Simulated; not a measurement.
# Sb4Pd8Ca2, a composed functional: a self-consistent calculation at fixed positions

Program: an electronic-structure code (development build), plane waves with its own PAW datasets. The cell is a crystal's, with a point defect. It was generated, and needn't be a real material.

## Input

Lengths are in Å, energies in eV and positions fractional. Keys for the starting density, mixing and convergence are left out.

```yaml
crystal:
  lattice:
    - [3.621782, 0.000806, 0.031034]
    - [1.809556, -5.893305, 0.009087]
    - [-0.097793, -0.012227, -11.494771]
  atoms:
    - { symbol: Sb, position: [0.368257, 0.269601, 0.92864] }
    - { symbol: Sb, position: [0.635227, 0.737449, 0.425981] }
    - { symbol: Pd, position: [0.631231, 0.727512, 0.071299] }
    - { symbol: Sb, position: [0.365828, 0.267782, 0.574155] }
    - { symbol: Ca, position: [0.099179, 0.778355, 0.749532] }
    - { symbol: Ca, position: [0.897664, 0.211263, 0.247177] }
    - { symbol: Pd, position: [0.297143, 0.428067, 0.37227] }
    - { symbol: Sb, position: [0.722137, 0.56981, 0.873331] }
    - { symbol: Pd, position: [0.710751, 0.573323, 0.629069] }
    - { symbol: Pd, position: [0.282103, 0.424144, 0.131385] }
    - { symbol: Pd, position: [0.995218, 0.997945, 0.001155] }
    - { symbol: Pd, position: [0.994501, 0.000295, 0.49434] }
    - { symbol: Pd, position: [0.460328, 0.069051, 0.749802] }
    - { symbol: Pd, position: [0.536023, 0.925503, 0.250432] }
kpoints:
  mp_grid: { grid: [5, 3, 2], shift: [0.5, 0.0, 0.5] }
magnetization:
  spin_polarized: false
scf:
  occupations: { method: gaussian, width: 0.1467 }
  lower_state_search: "off"
hamiltonian:
  pseudopotentials: { kind: paw }
  xc: { exchange: slater, correlation: vwn5 }
basis:
  ecutwfc: 420
```

## Result

- Free energy: -83649.3130 eV per cell, -5974.9509 eV per atom (its zero depends on the PAW datasets)
- Energy extrapolated to zero smearing: -83649.2802 eV per cell
- Valence electrons: 224
- k-points at the start of the run: 15
- Spin: not polarised

Electrons near each atom are the smooth valence density's integral over a sphere (radii in Å: Sb 1.40, Pd 1.40, Ca 1.40). The spheres may overlap, only waves up to 11 Å⁻¹ are summed, and the values aren't ionic charges.

| Atom | Electrons |
|---|---|
| Sb 1 | 13.69 |
| Sb 2 | 13.63 |
| Pd 3 | 17.65 |
| Sb 4 | 13.58 |
| Ca 5 | 9.22 |
| Ca 6 | 9.11 |
| Pd 7 | 17.54 |
| Sb 8 | 13.63 |
| Pd 9 | 17.61 |
| Pd 10 | 17.46 |
| Pd 11 | 17.48 |
| Pd 12 | 17.61 |
| Pd 13 | 17.76 |
| Pd 14 | 17.68 |

Long-wave Fourier components of the smooth valence density, as its integral over the cell times exp(-iG·r), in electrons:

| h k l | d, Å | Re | Im |
|---|---|---|---|
| 0 0 1 | 11.493 | 0.84 | -4.55 |
| 0 1 0 | 5.894 | 3.50 | 2.22 |
| 0 0 2 | 5.747 | 13.4 | -5.08 |
| 0 1 1 | 5.249 | 2.83 | 2.97 |
| 0 1 -1 | 5.240 | -1.10 | 0.38 |
| 0 1 2 | 4.119 | 1.75 | 6.00 |
| 0 1 -2 | 4.110 | -4.18 | -2.18 |
| 0 0 3 | 3.831 | 3.85 | -6.27 |
| 1 0 0 | 3.462 | -28.8 | 0.18 |
| 1 1 0 | 3.461 | -28.8 | 1.46 |
| 1 0 -1 | 3.331 | 6.39 | -1.33 |
| 1 1 -1 | 3.329 | -8.04 | -0.81 |
| 1 1 1 | 3.300 | 4.46 | -0.86 |
| 1 0 1 | 3.300 | -6.85 | 1.66 |

This state isn't known to be the ground state.
